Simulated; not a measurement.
# O6Cu3LuBa2, PBE +U: a self-consistent calculation at fixed positions

Program: an electronic-structure code (development build), plane waves with its own PAW datasets. The cell is a slab in vacuum. It was generated, and needn't be a real material.

## Input

Lengths are in Å, energies in eV and positions fractional. Keys for the starting density, mixing and convergence are left out.

```yaml
crystal:
  lattice:
    - [12.033123, 0.0, 0.0]
    - [-0.248557, 3.805688, 0.0]
    - [0.0, 0.0, 19.08547957]
  atoms:
    - { symbol: O, position: [0.159073, 0.011136, 0.5519386] }
    - { symbol: O, position: [0.854787, 0.023882, 0.54850025] }
    - { symbol: Cu, position: [0.364428, 0.040264, 0.54758371] }
    - { symbol: Cu, position: [0.617943, 0.051125, 0.54579036] }
    - { symbol: Lu, position: [0.499588, 0.534331, 0.44536476] }
    - { symbol: Ba, position: [0.196092, 0.491796, 0.45011611] }
    - { symbol: Ba, position: [0.799313, 0.480438, 0.45233771] }
    - { symbol: Cu, position: [0.008427, 0.04034, 0.55463524] }
    - { symbol: O, position: [0.36558, 0.998584, 0.45569041] }
    - { symbol: O, position: [0.380511, 0.532045, 0.55218937] }
    - { symbol: O, position: [0.621695, 0.986547, 0.44993863] }
    - { symbol: O, position: [0.611431, 0.530805, 0.54962518] }
  symmetry: { detect: false, time_reversal: true }
kpoints:
  mp_grid: { grid: [2, 5, 1], shift: [0.0, 0.5, 0.0] }
magnetization:
  spin_polarized: true
scf:
  occupations: { method: fermi_dirac }
  lower_state_search: "off"
hamiltonian:
  pseudopotentials: { kind: paw }
  xc: pbe
  hubbard:
    projectors: all-electron-ortho-atomic
    sites: [{ species: Cu, l: d, u_eff: 3.74 }]
efield:
  axis: 3
  dipole_correction: true
  amplitude: -0.116
basis:
  ecutwfc: 420
```

## Result

- Free energy: -49908.4361 eV per cell, -4159.0363 eV per atom (its zero depends on the PAW datasets)
- Energy extrapolated to zero smearing: -49908.3367 eV per cell
- Valence electrons: 138
- k-points at the start of the run: 6
- Spin: collinear
- Total spin moment of the cell: about 0.4 μB

Electrons near each atom are the smooth valence density's integral over a sphere (radii in Å: O 0.95, Cu 1.40, Lu 1.40, Ba 1.40). The spheres may overlap, only waves up to 11 Å⁻¹ are summed, and the values aren't ionic charges. The spin moments are the program's own, from other spheres that don't overlap.

| Atom | Electrons | Spin moment, μB |
|---|---|---|
| O 1 | 5.51 | 0.15 |
| O 2 | 5.50 | 0.16 |
| Cu 3 | 19.23 | -0.48 |
| Cu 4 | 19.09 | 0.39 |
| Lu 5 | 22.83 | 0.00 |
| Ba 6 | 7.36 | 0.00 |
| Ba 7 | 7.38 | 0.00 |
| Cu 8 | 18.92 | 0.14 |
| O 9 | 5.66 | -0.10 |
| O 10 | 5.57 | -0.15 |
| O 11 | 5.65 | 0.09 |
| O 12 | 5.60 | 0.11 |

Long-wave Fourier components of the smooth valence density, as its integral over the cell times exp(-iG·r), in electrons:

| h k l | d, Å | Re | Im |
|---|---|---|---|
| 0 0 1 | 19.085 | -130 | 7.42 |
| 1 0 0 | 12.008 | -36.0 | -3.25 |
| 1 0 1 | 10.163 | 35.3 | 9.89 |
| 1 0 -1 | 10.163 | 33.0 | -3.93 |
| 0 0 2 | 9.543 | 106 | -14.7 |
| 1 0 2 | 7.471 | -30.9 | -14.8 |
| 1 0 -2 | 7.471 | -26.8 | 10.3 |
| 0 0 3 | 6.362 | -73.0 | 21.1 |
| 2 0 0 | 6.004 | 24.2 | -1.82 |
| 2 0 1 | 5.727 | -22.6 | 2.57 |
| 2 0 -1 | 5.727 | -22.7 | 0.76 |
| 1 0 3 | 5.622 | 23.5 | 17.2 |
| 1 0 -3 | 5.622 | 18.3 | -14.8 |
| 2 0 2 | 5.082 | 18.1 | -2.79 |

This state isn't known to be the ground state.
